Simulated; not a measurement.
# Dy2N2, PBE +U: a self-consistent calculation at fixed positions

Program: an electronic-structure code (development build), plane waves with its own PAW datasets. The cell is a known structure type with other elements put in, at an estimated volume. It was generated, and needn't be a real material.

## Input

Lengths are in Å, energies in eV and positions fractional. Keys for the starting density, mixing and convergence are left out.

```yaml
crystal:
  lattice:
    - [4.73240454, 2.36620227, 2.36620227]
    - [2.36620227, 4.73240454, 2.36620227]
    - [2.36620227, 2.36620227, 4.73240454]
  atoms:
    - { symbol: Dy, position: [0.0, 0.0, 0.0], spin: 5.0 }
    - { symbol: Dy, position: [0.5, 0.5, 0.5], spin: 5.0 }
    - { symbol: "N", position: [0.25, 0.25, 0.25] }
    - { symbol: "N", position: [0.75, 0.75, 0.75] }
kpoints:
  mp_grid: { grid: [6, 6, 6], shift: [0.5, 0.5, 0.5] }
magnetization:
  spin_polarized: true
scf:
  occupations: { method: fermi_dirac }
hamiltonian:
  pseudopotentials: { kind: paw }
  xc: pbe
  hubbard:
    projectors: all-electron-ortho-atomic
    sites: [{ species: Dy, l: f, u_eff: 5.71 }]
basis:
  ecutwfc: 420
```

## Result

- Free energy: -21983.5417 eV per cell, -5495.8854 eV per atom (its zero depends on the PAW datasets)
- Energy extrapolated to zero smearing: -21983.5370 eV per cell
- Valence electrons: 50
- k-points at the start of the run: 108 (the crystal's symmetry wasn't imposed)
- Spin: collinear
- Total spin moment of the cell: about 10.0 μB

Electrons near each atom are the smooth valence density's integral over a sphere (radii in Å: Dy 1.40, N 1.02). The spheres may overlap, only waves up to 11 Å⁻¹ are summed, and the values aren't ionic charges. The spin moments are the program's own, from other spheres that don't overlap.

| Atom | Electrons | Spin moment, μB |
|---|---|---|
| Dy 1 | 18.11 | 4.94 |
| Dy 2 | 18.11 | 4.94 |
| N 3 | 4.94 | -0.08 |
| N 4 | 4.94 | -0.08 |

Long-wave Fourier components of the smooth valence density, as its integral over the cell times exp(-iG·r), in electrons:

| h k l | d, Å | Re | Im |
|---|---|---|---|
| 1 1 0 | 2.732 | 16.9 | 0.00 |
| 2 2 2 | 2.732 | 16.9 | 0.00 |
| 0 1 1 | 2.732 | 16.9 | 0.00 |
| 1 0 1 | 2.732 | 16.9 | 0.00 |
| 1 1 2 | 2.366 | 26.1 | 0.00 |
| 1 2 1 | 2.366 | 26.1 | 0.00 |
| 2 1 1 | 2.366 | 26.1 | 0.00 |
| 1 2 2 | 2.171 | 0.03 | 0.00 |
| 2 1 2 | 2.171 | -0.03 | 0.00 |
| 2 3 3 | 1.673 | 15.8 | 0.00 |
| 3 3 2 | 1.673 | 15.8 | 0.00 |
| 1 0 -1 | 1.673 | 15.8 | 0.00 |
| 0 1 -1 | 1.673 | 15.8 | 0.00 |
| 1 -1 0 | 1.673 | 15.9 | 0.00 |

This state isn't known to be the ground state. An open f shell has many self-consistent states, and a run often ends in a higher one.
